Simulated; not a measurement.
# Se8Lu4Cd2, PBE: a self-consistent calculation at fixed positions

Program: an electronic-structure code (development build), plane waves with its own PAW datasets. The cell is a known structure type with other elements put in, then strained and with its atoms displaced. It was generated, and needn't be a real material.

## Input

Lengths are in Å, energies in eV and positions fractional. Keys for the starting density, mixing and convergence are left out.

```yaml
crystal:
  lattice:
    - [-0.087428, 5.751207, 5.778844]
    - [5.805386, -0.049088, 5.740505]
    - [5.851739, 5.75922, -0.095441]
  atoms:
    - { symbol: Se, position: [0.381382, 0.395589, 0.394979] }
    - { symbol: Se, position: [0.357562, 0.863979, 0.92077] }
    - { symbol: Se, position: [0.375395, 0.407709, 0.86236] }
    - { symbol: Se, position: [0.867006, 0.4177, 0.846049] }
    - { symbol: Se, position: [0.875296, 0.349205, 0.38921] }
    - { symbol: Se, position: [0.894919, 0.850545, 0.838381] }
    - { symbol: Se, position: [0.353566, 0.882533, 0.358024] }
    - { symbol: Se, position: [0.892246, 0.858966, 0.383259] }
    - { symbol: Lu, position: [0.674576, 0.62594, 0.592023] }
    - { symbol: Lu, position: [0.140492, 0.640269, 0.571427] }
    - { symbol: Lu, position: [0.583474, 0.664854, 0.137781] }
    - { symbol: Lu, position: [0.624598, 0.119689, 0.635499] }
    - { symbol: Cd, position: [0.968944, 0.98176, 0.008722] }
    - { symbol: Cd, position: [0.257979, 0.250601, 0.244603] }
kpoints:
  mp_grid: { grid: [3, 3, 3], shift: [0.5, 0.0, 0.5] }
magnetization:
  spin_polarized: false
scf:
  occupations: { method: fermi_dirac }
  lower_state_search: "off"
hamiltonian:
  pseudopotentials: { kind: paw }
  xc: pbe
basis:
  ecutwfc: 420
```

## Result

- Free energy: -119208.9724 eV per cell, -8514.9266 eV per atom (its zero depends on the PAW datasets)
- Energy extrapolated to zero smearing: -119208.9719 eV per cell
- Valence electrons: 268
- k-points at the start of the run: 14
- Spin: not polarised

Electrons near each atom are the smooth valence density's integral over a sphere (radii in Å: Se 1.40, Lu 1.40, Cd 1.40). The spheres may overlap, only waves up to 11 Å⁻¹ are summed, and the values aren't ionic charges.

| Atom | Electrons |
|---|---|
| Se 1 | 15.25 |
| Se 2 | 15.11 |
| Se 3 | 15.03 |
| Se 4 | 15.09 |
| Se 5 | 15.11 |
| Se 6 | 15.15 |
| Se 7 | 15.28 |
| Se 8 | 15.30 |
| Lu 9 | 22.84 |
| Lu 10 | 23.04 |
| Lu 11 | 22.91 |
| Lu 12 | 22.72 |
| Cd 13 | 18.72 |
| Cd 14 | 18.76 |

Long-wave Fourier components of the smooth valence density, as its integral over the cell times exp(-iG·r), in electrons:

| h k l | d, Å | Re | Im |
|---|---|---|---|
| 0 0 1 | 6.777 | -25.3 | 6.11 |
| 1 0 0 | 6.764 | -10.6 | 11.3 |
| 0 1 0 | 6.706 | -14.3 | 29.5 |
| 1 1 1 | 6.631 | -20.6 | -20.9 |
| 0 1 1 | 5.871 | 16.4 | -1.35 |
| 1 1 0 | 5.806 | 4.10 | 7.17 |
| 1 0 1 | 5.779 | -24.0 | 1.39 |
| 1 0 -1 | 4.176 | 31.6 | -13.4 |
| 1 -1 0 | 4.134 | 28.0 | -2.35 |
| 0 1 -1 | 4.117 | 30.3 | 6.89 |
| 1 1 2 | 4.104 | 30.2 | 13.5 |
| 1 2 1 | 4.082 | 31.4 | 3.19 |
| 2 1 1 | 4.076 | 31.1 | 18.4 |
| 1 -1 -1 | 3.558 | 23.1 | 44.7 |

This state isn't known to be the ground state.
